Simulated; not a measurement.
# SBi2Se2, a composed functional: a self-consistent calculation at fixed positions

Program: an electronic-structure code (development build), plane waves with its own PAW datasets. The cell is a known structure type with other elements put in, then strained and with its atoms displaced. It was generated, and needn't be a real material.

## Input

Lengths are in Å, energies in eV and positions fractional. Keys for the starting density, mixing and convergence are left out.

```yaml
crystal:
  lattice:
    - [0.948338, -4.175989, -0.01853]
    - [0.916839, -2.015304, -3.487321]
    - [8.752414, 3.936841, -0.036228]
  atoms:
    - { symbol: S, position: [0.023999, 0.000405, 0.993591] }
    - { symbol: Bi, position: [0.795014, 0.602939, 0.180449] }
    - { symbol: Bi, position: [0.222502, 0.422103, 0.819448] }
    - { symbol: Se, position: [0.551761, 0.13195, 0.397621] }
    - { symbol: Se, position: [0.45861, 0.810474, 0.640472] }
kpoints:
  mp_grid: { grid: [5, 5, 2], shift: [0.0, 0.0, 0.5] }
magnetization:
  spin_polarized: false
scf:
  occupations: { method: fermi_dirac }
  lower_state_search: "off"
hamiltonian:
  pseudopotentials: { kind: paw }
  xc: { exchange: rpbe, correlation: lda }
basis:
  ecutwfc: 420
```

## Result

- Free energy: -36970.8270 eV per cell, -7394.1654 eV per atom (its zero depends on the PAW datasets)
- Energy extrapolated to zero smearing: -36970.8232 eV per cell
- Valence electrons: 68
- k-points at the start of the run: 25
- Spin: not polarised

Electrons near each atom are the smooth valence density's integral over a sphere (radii in Å: S 1.32, Bi 1.40, Se 1.40). The spheres may overlap, only waves up to 11 Å⁻¹ are summed, and the values aren't ionic charges.

| Atom | Electrons |
|---|---|
| S 1 | 5.35 |
| Bi 2 | 12.62 |
| Bi 3 | 12.68 |
| Se 4 | 14.83 |
| Se 5 | 14.92 |

Long-wave Fourier components of the smooth valence density, as its integral over the cell times exp(-iG·r), in electrons:

| h k l | d, Å | Re | Im |
|---|---|---|---|
| 0 0 1 | 9.324 | -4.81 | 2.84 |
| 0 0 2 | 4.662 | -8.73 | 0.14 |
| 1 1 0 | 3.654 | -16.2 | 0.26 |
| 1 0 -1 | 3.597 | 0.64 | 1.19 |
| 1 0 0 | 3.532 | -15.5 | -0.01 |
| 1 1 -1 | 3.531 | -1.67 | -4.44 |
| 0 1 0 | 3.476 | 0.54 | 3.45 |
| 0 1 1 | 3.408 | -17.2 | -1.47 |
| 1 1 1 | 3.286 | 6.87 | 2.38 |
| 1 0 -2 | 3.204 | -6.50 | 1.31 |
| 0 1 -1 | 3.124 | -6.56 | 2.32 |
| 0 0 3 | 3.108 | 0.96 | -4.90 |
| 1 0 1 | 3.071 | 38.0 | -4.19 |
| 1 1 -2 | 3.036 | 37.8 | 5.15 |

This state isn't known to be the ground state.
